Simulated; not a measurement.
# Pb6La2, a composed functional: a self-consistent calculation at fixed positions

Program: an electronic-structure code (development build), plane waves with its own PAW datasets. The cell is strained, with displaced atoms. It was generated, and needn't be a real material.

## Input

Lengths are in Å, energies in eV and positions fractional. Keys for the starting density, mixing and convergence are left out.

```yaml
crystal:
  lattice:
    - [4.949045, -0.002483, -4.881667]
    - [-0.062859, 4.904368, -0.060376]
    - [4.966914, -0.123235, 4.899535]
  atoms:
    - { symbol: Pb, position: [0.252909, 0.511586, 0.73995] }
    - { symbol: Pb, position: [0.724675, 0.487757, 0.272485] }
    - { symbol: Pb, position: [0.047593, 0.98503, 0.478051] }
    - { symbol: Pb, position: [0.498494, 0.005201, 0.989067] }
    - { symbol: Pb, position: [0.266193, 0.504398, 0.256887] }
    - { symbol: Pb, position: [0.732947, 0.509697, 0.730716] }
    - { symbol: La, position: [0.044395, 0.96138, 0.981848] }
    - { symbol: La, position: [0.460228, 0.997148, 0.51734] }
kpoints:
  mp_grid: { grid: [3, 4, 3], shift: [0.0, 0.0, 0.5] }
magnetization:
  spin_polarized: false
scf:
  occupations: { method: gaussian, width: 0.0541 }
  lower_state_search: "off"
hamiltonian:
  pseudopotentials: { kind: paw }
  xc: { exchange: { pbe: 0.33, rpw86: 0.67 }, correlation: vwn5 }
basis:
  ecutwfc: 420
```

## Result

- Free energy: -85071.8790 eV per cell, -10633.9849 eV per atom (its zero depends on the PAW datasets)
- Energy extrapolated to zero smearing: -85071.8760 eV per cell
- Valence electrons: 106
- k-points at the start of the run: 19
- Spin: not polarised

Electrons near each atom are the smooth valence density's integral over a sphere (radii in Å: Pb 1.40, La 1.40). The spheres may overlap, only waves up to 11 Å⁻¹ are summed, and the values aren't ionic charges.

| Atom | Electrons |
|---|---|
| Pb 1 | 12.23 |
| Pb 2 | 12.08 |
| Pb 3 | 12.18 |
| Pb 4 | 12.14 |
| Pb 5 | 12.18 |
| Pb 6 | 12.10 |
| La 7 | 8.28 |
| La 8 | 8.38 |

Long-wave Fourier components of the smooth valence density, as its integral over the cell times exp(-iG·r), in electrons:

| h k l | d, Å | Re | Im |
|---|---|---|---|
| 0 0 1 | 6.973 | -4.44 | 1.17 |
| 1 0 0 | 6.951 | -5.35 | -8.55 |
| 1 0 1 | 4.957 | -6.76 | 0.51 |
| 0 1 0 | 4.902 | -7.37 | 3.44 |
| 1 0 -1 | 4.889 | -6.67 | 1.89 |
| 0 1 -1 | 4.079 | 5.25 | -0.54 |
| 1 -1 0 | 4.007 | 1.16 | -8.34 |
| 1 1 0 | 4.005 | 4.77 | -3.38 |
| 0 1 1 | 3.945 | 1.60 | 0.74 |
| 1 -1 1 | 3.531 | -7.82 | 0.78 |
| 1 1 -1 | 3.505 | -7.88 | 8.13 |
| 0 0 2 | 3.486 | -7.31 | 3.56 |
| 2 0 0 | 3.475 | -9.50 | -7.39 |
| 1 1 1 | 3.442 | -7.63 | 0.76 |

This state isn't known to be the ground state.
